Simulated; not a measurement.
# CuO2CrZn, PBEsol with spin-orbit coupling: a self-consistent calculation at fixed positions

Program: an electronic-structure code (development build), plane waves with its own PAW datasets. The cell is a crystal's, with a point defect. It was generated, and needn't be a real material.

## Input

Lengths are in Å, energies in eV and positions fractional. Keys for the starting density, mixing and convergence are left out.

```yaml
crystal:
  lattice:
    - [3.313753, 0.011654, -0.049044]
    - [-1.646784, 2.841742, 0.040698]
    - [-0.100745, -1.86257, 6.191833]
  atoms:
    - { symbol: Cu, position: [0.999537, 0.009143, 0.01792] }
    - { symbol: O, position: [0.098342, 0.197865, 0.314259] }
    - { symbol: O, position: [0.907118, 0.805056, 0.673289] }
    - { symbol: Cr, position: [0.506598, 0.034971, 0.514639] }
    - { symbol: Zn, position: [0.29525, 0.451135, 0.818461] }
kpoints:
  mp_grid: { grid: [6, 7, 3], shift: [0.0, 0.5, 0.5] }
magnetization:
  noncollinear: true
  spin_orbit: true
scf:
  occupations: { method: fermi_dirac }
hamiltonian:
  pseudopotentials: { kind: paw_fr }
  xc: pbesol
basis:
  ecutwfc: 420
```

## Result

- Free energy: -14336.2421 eV per cell, -2867.2484 eV per atom (its zero depends on the PAW datasets)
- Energy extrapolated to zero smearing: -14336.1252 eV per cell
- Valence electrons: 57
- k-points at the start of the run: 64
- Spin: spinor wavefunctions, with every site's spin moment under 0.01 μB

Electrons near each atom are the smooth valence density's integral over a sphere (radii in Å: Cu 1.40, O 0.95, Cr 1.40, Zn 1.40). The spheres may overlap, only waves up to 11 Å⁻¹ are summed, and the values aren't ionic charges.

| Atom | Electrons |
|---|---|
| Cu 1 | 19.18 |
| O 2 | 5.55 |
| O 3 | 5.72 |
| Cr 4 | 13.31 |
| Zn 5 | 12.35 |

Long-wave Fourier components of the smooth valence density, as its integral over the cell times exp(-iG·r), in electrons:

| h k l | d, Å | Re | Im |
|---|---|---|---|
| 0 0 1 | 6.200 | 4.91 | 8.74 |
| 0 0 2 | 3.100 | 12.5 | 1.12 |
| 1 -1 0 | 2.835 | 16.6 | 5.96 |
| 1 0 0 | 2.830 | 9.80 | -7.49 |
| 0 1 -1 | 2.810 | 5.66 | 7.60 |
| 1 0 -1 | 2.760 | 16.0 | 0.84 |
| 0 1 0 | 2.732 | 17.5 | -5.17 |
| 1 -1 1 | 2.705 | 19.8 | 6.87 |
| 1 -1 -1 | 2.468 | 21.4 | 3.58 |
| 1 0 1 | 2.422 | 19.9 | -7.46 |
| 0 1 -2 | 2.416 | 16.6 | 9.25 |
| 1 0 -2 | 2.296 | -5.85 | 8.25 |
| 0 1 1 | 2.274 | -2.63 | -6.91 |
| 1 -1 2 | 2.231 | -8.71 | -3.13 |

A later search on this cell and these settings reached a lower state, so the state above isn't the ground state.
